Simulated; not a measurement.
# TmNiSb, PBE: a self-consistent calculation at fixed positions

Program: an electronic-structure code (development build), plane waves with its own PAW datasets. The cell matches entry 1523481 of the Crystallography Open Database, at 0.986 times its volume per atom.

## Input

Lengths are in Å, energies in eV and positions fractional. Keys for the starting density, mixing and convergence are left out.

```yaml
crystal:
  lattice:
    - [0.0, 3.106197, 3.106197]
    - [3.106197, 0.0, 3.106197]
    - [3.106197, 3.106197, 0.0]
  atoms:
    - { symbol: Tm, position: [0.5, 0.5, 0.5] }
    - { symbol: Ni, position: [0.25, 0.25, 0.25] }
    - { symbol: Sb, position: [0.0, 0.0, 0.0] }
kpoints:
  mp_grid: { grid: [5, 5, 5], shift: [0.0, 0.0, 0.0] }
magnetization:
  spin_polarized: false
scf:
  occupations: { method: fermi_dirac }
  lower_state_search: "off"
hamiltonian:
  pseudopotentials: { kind: paw }
  xc: pbe
basis:
  ecutwfc: 420
```

## Result

- Free energy: -25237.5978 eV per cell, -8412.5326 eV per atom (its zero depends on the PAW datasets)
- Energy extrapolated to zero smearing: -25237.3790 eV per cell
- Valence electrons: 56
- k-points at the start of the run: 10
- Spin: not polarised

Electrons near each atom are the smooth valence density's integral over a sphere (radii in Å: Tm 1.40, Ni 1.38, Sb 1.40). The spheres may overlap, only waves up to 11 Å⁻¹ are summed, and the values aren't ionic charges.

| Atom | Electrons |
|---|---|
| Tm 1 | 21.04 |
| Ni 2 | 17.82 |
| Sb 3 | 13.30 |

Long-wave Fourier components of the smooth valence density, as its integral over the cell times exp(-iG·r), in electrons:

| h k l | d, Å | Re | Im |
|---|---|---|---|
| 0 0 1 | 3.587 | -7.13 | -14.8 |
| 0 1 0 | 3.587 | -7.13 | -14.8 |
| 1 0 0 | 3.587 | -7.13 | -14.8 |
| 1 1 1 | 3.587 | -7.13 | 14.8 |
| 0 1 1 | 3.106 | 11.3 | 0.00 |
| 1 0 1 | 3.106 | 11.3 | 0.00 |
| 1 1 0 | 3.106 | 11.3 | 0.00 |
| 0 1 -1 | 2.196 | 30.4 | 0.00 |
| 1 0 -1 | 2.196 | 30.4 | 0.00 |
| 1 1 2 | 2.196 | 30.4 | 0.00 |
| 1 -1 0 | 2.196 | 30.4 | 0.00 |
| 1 2 1 | 2.196 | 30.4 | 0.00 |
| 2 1 1 | 2.196 | 30.4 | 0.00 |
| 1 1 -1 | 1.873 | -5.48 | -9.82 |

This state isn't known to be the ground state.
